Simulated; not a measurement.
# NiI2, PBEsol: a self-consistent calculation at fixed positions

Program: an electronic-structure code (development build), plane waves with its own PAW datasets. The cell matches entry 9008014 of the Crystallography Open Database, at 0.975 times its volume per atom.

## Input

Lengths are in Å, energies in eV and positions fractional. Keys for the starting density, mixing and convergence are left out.

```yaml
crystal:
  lattice:
    - [3.87059, 0.0, 0.0]
    - [-1.935295, 3.352032, 0.0]
    - [-1.935295, 1.117344, 6.502224]
  atoms:
    - { symbol: Ni, position: [0.0, 0.0, 0.0] }
    - { symbol: I, position: [0.25, 0.75, 0.75] }
    - { symbol: I, position: [0.75, 0.25, 0.25] }
kpoints:
  mp_grid: { grid: [5, 5, 3], shift: [0.5, 0.5, 0.5] }
magnetization:
  spin_polarized: false
scf:
  occupations: { method: gaussian, width: 0.0448 }
  lower_state_search: "off"
hamiltonian:
  pseudopotentials: { kind: paw }
  xc: pbesol
basis:
  ecutwfc: 420
```

## Result

- Free energy: -20669.4733 eV per cell, -6889.8244 eV per atom (its zero depends on the PAW datasets)
- Energy extrapolated to zero smearing: -20669.4695 eV per cell
- Valence electrons: 52
- k-points at the start of the run: 24
- Spin: not polarised

Electrons near each atom are the smooth valence density's integral over a sphere (radii in Å: Ni 1.38, I 1.40). The spheres may overlap, only waves up to 11 Å⁻¹ are summed, and the values aren't ionic charges.

| Atom | Electrons |
|---|---|
| Ni 1 | 17.29 |
| I 2 | 15.02 |
| I 3 | 15.02 |

Long-wave Fourier components of the smooth valence density, as its integral over the cell times exp(-iG·r), in electrons:

| h k l | d, Å | Re | Im |
|---|---|---|---|
| 0 0 1 | 6.502 | 16.8 | 0.00 |
| 0 1 0 | 3.304 | 14.2 | 0.00 |
| 1 0 0 | 3.304 | 14.2 | 0.00 |
| 1 -1 -1 | 3.304 | 14.2 | 0.00 |
| 0 0 2 | 3.251 | -7.41 | 0.00 |
| 0 1 1 | 3.170 | -7.18 | 0.00 |
| 1 0 -1 | 3.170 | -7.18 | 0.00 |
| 1 -1 0 | 3.170 | -7.20 | 0.00 |
| 0 1 -1 | 2.762 | 31.7 | 0.00 |
| 1 0 1 | 2.762 | 31.7 | 0.00 |
| 1 -1 -2 | 2.762 | 31.7 | 0.00 |
| 0 1 2 | 2.542 | 12.4 | 0.00 |
| 1 0 -2 | 2.542 | 12.4 | 0.00 |
| 1 -1 1 | 2.542 | 12.4 | 0.00 |

This state isn't known to be the ground state.
